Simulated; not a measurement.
# N8Si6, a composed functional: a self-consistent calculation at fixed positions

Program: an electronic-structure code (development build), plane waves with its own PAW datasets. The cell matches entry 1001245 of the Crystallography Open Database, at 1.042 times its volume per atom.

## Input

Lengths are in Å, energies in eV and positions fractional. Keys for the starting density, mixing and convergence are left out.

```yaml
crystal:
  lattice:
    - [7.71921874, 0.0, 0.0]
    - [-3.85960937, 6.68504214, 0.0]
    - [0.0, 0.0, 2.95254541]
  atoms:
    - { symbol: "N", position: [0.3333, 0.6667, 0.25] }
    - { symbol: "N", position: [0.6666, 0.3333, 0.75] }
    - { symbol: "N", position: [0.3356, 0.033, 0.25] }
    - { symbol: "N", position: [0.3026, 0.3356, 0.75] }
    - { symbol: "N", position: [0.967, 0.3026, 0.25] }
    - { symbol: "N", position: [0.6644, 0.967, 0.75] }
    - { symbol: "N", position: [0.6974, 0.6644, 0.25] }
    - { symbol: "N", position: [0.033, 0.6974, 0.75] }
    - { symbol: Si, position: [0.1799, 0.7733, 0.25] }
    - { symbol: Si, position: [0.4066, 0.1799, 0.75] }
    - { symbol: Si, position: [0.2267, 0.4066, 0.25] }
    - { symbol: Si, position: [0.8201, 0.2267, 0.75] }
    - { symbol: Si, position: [0.5934, 0.8201, 0.25] }
    - { symbol: Si, position: [0.7733, 0.5934, 0.75] }
kpoints:
  mp_grid: { grid: [3, 3, 6], shift: [0.0, 0.0, 0.0] }
magnetization:
  spin_polarized: false
scf:
  occupations: { method: fermi_dirac, width: 0.018 }
  lower_state_search: "off"
hamiltonian:
  pseudopotentials: { kind: paw }
  xc: { exchange: { rpw86: 0.8, rpbe: 0.2 }, correlation: lda }
basis:
  ecutwfc: 420
```

## Result

- Free energy: -7131.9653 eV per cell, -509.4261 eV per atom (its zero depends on the PAW datasets)
- Energy extrapolated to zero smearing: -7131.9653 eV per cell
- Valence electrons: 64
- k-points at the start of the run: 20
- Spin: not polarised

Electrons near each atom are the smooth valence density's integral over a sphere (radii in Å: N 1.02, Si 1.40). The spheres may overlap, only waves up to 11 Å⁻¹ are summed, and the values aren't ionic charges.

| Atom | Electrons |
|---|---|
| N 1 | 5.39 |
| N 2 | 5.39 |
| N 3 | 5.34 |
| N 4 | 5.34 |
| N 5 | 5.34 |
| N 6 | 5.34 |
| N 7 | 5.34 |
| N 8 | 5.34 |
| Si 9 | 5.36 |
| Si 10 | 5.36 |
| Si 11 | 5.36 |
| Si 12 | 5.36 |
| Si 13 | 5.36 |
| Si 14 | 5.36 |

Long-wave Fourier components of the smooth valence density, as its integral over the cell times exp(-iG·r), in electrons:

| h k l | d, Å | Re | Im |
|---|---|---|---|
| 0 1 0 | 6.685 | -4.90 | 0.00 |
| 1 0 0 | 6.685 | -4.91 | 0.00 |
| 1 -1 0 | 6.685 | -4.91 | 0.00 |
| 1 1 0 | 3.860 | -5.41 | 0.00 |
| 1 -2 0 | 3.860 | -5.41 | 0.00 |
| 2 -1 0 | 3.860 | -5.41 | 0.01 |
| 0 2 0 | 3.342 | -9.53 | 0.00 |
| 2 0 0 | 3.342 | -9.53 | 0.00 |
| 2 -2 0 | 3.342 | -9.53 | 0.00 |
| 0 1 1 | 2.701 | 5.67 | 0.00 |
| 0 1 -1 | 2.701 | -5.67 | 0.00 |
| 1 0 1 | 2.701 | -5.67 | 0.00 |
| 1 0 -1 | 2.701 | 5.67 | 0.00 |
| 1 -1 1 | 2.701 | 5.67 | 0.00 |

This state isn't known to be the ground state.
